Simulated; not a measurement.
# Cu2Nd, PBE: a self-consistent calculation at fixed positions

Program: an electronic-structure code (development build), plane waves with its own PAW datasets. The cell is a crystal's, with a point defect. It was generated, and needn't be a real material.

## Input

Lengths are in Å, energies in eV and positions fractional. Keys for the starting density, mixing and convergence are left out.

```yaml
crystal:
  lattice:
    - [-2.6e-05, 3.448357, 3.449565]
    - [3.449068, -0.000284, 3.449823]
    - [3.448517, 3.448065, 0.000267]
  atoms:
    - { symbol: Cu, position: [0.299559, 0.203798, 0.256263] }
    - { symbol: Cu, position: [0.747596, 0.746909, 0.706161] }
    - { symbol: Nd, position: [0.51429, 0.43959, 0.445197] }
kpoints:
  mp_grid: { grid: [5, 5, 5], shift: [0.0, 0.0, 0.0] }
magnetization:
  spin_polarized: false
scf:
  occupations: { method: fermi_dirac }
  lower_state_search: "off"
hamiltonian:
  pseudopotentials: { kind: paw }
  xc: pbe
basis:
  ecutwfc: 420
```

## Result

- Free energy: -20577.9558 eV per cell, -6859.3186 eV per atom (its zero depends on the PAW datasets)
- Energy extrapolated to zero smearing: -20577.5937 eV per cell
- Valence electrons: 52
- k-points at the start of the run: 63
- Spin: not polarised

Electrons near each atom are the smooth valence density's integral over a sphere (radii in Å: Cu 1.40, Nd 1.40). The spheres may overlap, only waves up to 11 Å⁻¹ are summed, and the values aren't ionic charges.

| Atom | Electrons |
|---|---|
| Cu 1 | 18.29 |
| Cu 2 | 18.25 |
| Nd 3 | 11.56 |

Long-wave Fourier components of the smooth valence density, as its integral over the cell times exp(-iG·r), in electrons:

| h k l | d, Å | Re | Im |
|---|---|---|---|
| 0 1 0 | 3.983 | -3.69 | -2.52 |
| 1 0 0 | 3.982 | -13.8 | 1.56 |
| 1 1 1 | 3.982 | -1.00 | -4.36 |
| 0 0 1 | 3.982 | -13.2 | -3.51 |
| 1 1 0 | 3.450 | -23.5 | 2.04 |
| 0 1 1 | 3.449 | -24.0 | -3.17 |
| 1 0 1 | 3.448 | -21.8 | 2.84 |
| 1 2 1 | 2.439 | 27.6 | 11.3 |
| 2 1 1 | 2.439 | 28.7 | 1.94 |
| 0 1 -1 | 2.439 | 29.8 | 1.08 |
| 1 0 -1 | 2.439 | 29.6 | -8.94 |
| 1 -1 0 | 2.439 | 28.2 | -9.64 |
| 1 1 2 | 2.438 | 26.5 | 9.94 |
| 1 2 0 | 2.080 | -5.20 | -2.59 |

This state isn't known to be the ground state.
